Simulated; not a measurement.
# Au4Eu4In4, a composed functional: a self-consistent calculation at fixed positions

Program: an electronic-structure code (development build), plane waves with its own PAW datasets. The cell matches entry 7209384 of the Crystallography Open Database, at 1.040 times its volume per atom.

## Input

Lengths are in Å, energies in eV and positions fractional. Keys for the starting density, mixing and convergence are left out.

```yaml
crystal:
  lattice:
    - [7.65245983, 0.0, 0.0]
    - [0.0, 4.784814, 0.0]
    - [0.0, 0.0, 8.53504624]
  atoms:
    - { symbol: Au, position: [0.27882, 0.25, 0.38271] }
    - { symbol: Au, position: [0.22118, 0.75, 0.88271] }
    - { symbol: Au, position: [0.77882, 0.25, 0.11729] }
    - { symbol: Au, position: [0.72118, 0.75, 0.61729] }
    - { symbol: Eu, position: [0.02553, 0.25, 0.68298] }
    - { symbol: Eu, position: [0.47447, 0.75, 0.18298] }
    - { symbol: Eu, position: [0.52553, 0.25, 0.81702] }
    - { symbol: Eu, position: [0.97447, 0.75, 0.31702] }
    - { symbol: In, position: [0.15551, 0.25, 0.06506] }
    - { symbol: In, position: [0.34449, 0.75, 0.56506] }
    - { symbol: In, position: [0.65551, 0.25, 0.43494] }
    - { symbol: In, position: [0.84449, 0.75, 0.93494] }
kpoints:
  mp_grid: { grid: [3, 4, 2], shift: [0.0, 0.5, 0.5] }
magnetization:
  spin_polarized: false
scf:
  occupations: { method: fermi_dirac }
  lower_state_search: "off"
hamiltonian:
  pseudopotentials: { kind: paw }
  xc:
    exchange: { pbe: { weight: 1.0, kappa: 0.891, mu: 0.149 } }
    correlation: pbesol
basis:
  ecutwfc: 420
```

## Result

- Free energy: -109167.9325 eV per cell, -9097.3277 eV per atom (its zero depends on the PAW datasets)
- Energy extrapolated to zero smearing: -109166.1190 eV per cell
- Valence electrons: 196
- k-points at the start of the run: 4
- Spin: not polarised

Electrons near each atom are the smooth valence density's integral over a sphere (radii in Å: Au 1.40, Eu 1.40, In 1.40). The spheres may overlap, only waves up to 11 Å⁻¹ are summed, and the values aren't ionic charges.

| Atom | Electrons |
|---|---|
| Au 1 | 17.84 |
| Au 2 | 17.84 |
| Au 3 | 17.84 |
| Au 4 | 17.84 |
| Eu 5 | 14.67 |
| Eu 6 | 14.67 |
| Eu 7 | 14.67 |
| Eu 8 | 14.67 |
| In 9 | 11.48 |
| In 10 | 11.48 |
| In 11 | 11.48 |
| In 12 | 11.48 |

Long-wave Fourier components of the smooth valence density, as its integral over the cell times exp(-iG·r), in electrons:

| h k l | d, Å | Re | Im |
|---|---|---|---|
| 1 0 1 | 5.698 | 8.59 | 0.00 |
| 1 0 -1 | 5.698 | 8.59 | 0.00 |
| 0 0 2 | 4.268 | -0.68 | 0.00 |
| 0 1 1 | 4.174 | -10.3 | 0.00 |
| 0 1 -1 | 4.174 | 10.3 | 0.00 |
| 2 0 0 | 3.826 | -22.2 | 0.00 |
| 1 0 2 | 3.727 | 27.1 | 0.00 |
| 1 0 -2 | 3.727 | -27.1 | 0.00 |
| 1 1 1 | 3.664 | 15.7 | 0.00 |
| 1 1 -1 | 3.664 | 15.7 | 0.00 |
| 1 -1 1 | 3.664 | -15.7 | 0.00 |
| 1 -1 -1 | 3.664 | -15.7 | 0.00 |
| 2 0 1 | 3.491 | 12.5 | 0.00 |
| 2 0 -1 | 3.491 | -12.5 | 0.00 |

This state isn't known to be the ground state.
